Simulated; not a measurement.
# Ho2Ti4, PBE: a self-consistent calculation at fixed positions

Program: an electronic-structure code (development build), plane waves with its own PAW datasets. The cell is a known structure type with other elements put in, at an estimated volume. It was generated, and needn't be a real material.

## Input

Lengths are in Å, energies in eV and positions fractional. Keys for the starting density, mixing and convergence are left out.

```yaml
crystal:
  lattice:
    - [3.94446717, 0.0, 0.0]
    - [1.97223409, -7.28890596, 0.0]
    - [0.0, 0.0, -3.8721745]
  atoms:
    - { symbol: Ho, position: [0.104, 0.792, 0.75] }
    - { symbol: Ho, position: [0.896, 0.208, 0.25] }
    - { symbol: Ti, position: [0.435, 0.13, 0.75] }
    - { symbol: Ti, position: [0.565, 0.87, 0.25] }
    - { symbol: Ti, position: [0.75, 0.5, 0.75] }
    - { symbol: Ti, position: [0.25, 0.5, 0.25] }
kpoints:
  mp_grid: { grid: [5, 3, 5], shift: [0.5, 0.5, 0.5] }
magnetization:
  spin_polarized: true
scf:
  occupations: { method: cold, width: 0.083 }
hamiltonian:
  pseudopotentials: { kind: paw }
  xc: pbe
basis:
  ecutwfc: 420
```

## Result

- Free energy: -32634.0410 eV per cell, -5439.0068 eV per atom (its zero depends on the PAW datasets)
- Energy extrapolated to zero smearing: -32634.0414 eV per cell
- Valence electrons: 90
- k-points at the start of the run: 24
- Spin: collinear
- Total spin moment of the cell: about 6.5 μB

Electrons near each atom are the smooth valence density's integral over a sphere (radii in Å: Ho 1.40, Ti 1.40). The spheres may overlap, only waves up to 11 Å⁻¹ are summed, and the values aren't ionic charges. The spin moments are the program's own, from other spheres that don't overlap.

| Atom | Electrons | Spin moment, μB |
|---|---|---|
| Ho 1 | 19.30 | 3.72 |
| Ho 2 | 19.30 | 3.72 |
| Ti 3 | 11.03 | -0.30 |
| Ti 4 | 11.03 | -0.30 |
| Ti 5 | 11.02 | -0.06 |
| Ti 6 | 11.02 | -0.06 |

Long-wave Fourier components of the smooth valence density, as its integral over the cell times exp(-iG·r), in electrons:

| h k l | d, Å | Re | Im |
|---|---|---|---|
| 0 1 0 | 7.289 | 3.14 | 0.00 |
| 1 0 0 | 3.808 | 8.90 | 0.00 |
| 1 1 0 | 3.808 | 8.89 | 0.00 |
| 0 2 0 | 3.644 | -10.5 | 0.00 |
| 0 1 1 | 3.420 | -16.7 | 0.00 |
| 0 1 -1 | 3.420 | 16.7 | 0.00 |
| 1 2 0 | 3.062 | -15.5 | 0.00 |
| 1 -1 0 | 3.062 | -15.4 | 0.00 |
| 1 0 1 | 2.715 | 7.18 | 0.00 |
| 1 0 -1 | 2.715 | -7.18 | 0.00 |
| 1 1 1 | 2.715 | -7.18 | 0.00 |
| 1 1 -1 | 2.715 | 7.18 | 0.00 |
| 0 2 1 | 2.654 | 0.60 | 0.00 |
| 0 2 -1 | 2.654 | -0.60 | 0.00 |

This state isn't known to be the ground state. An open f shell has many self-consistent states, and a run often ends in a higher one.
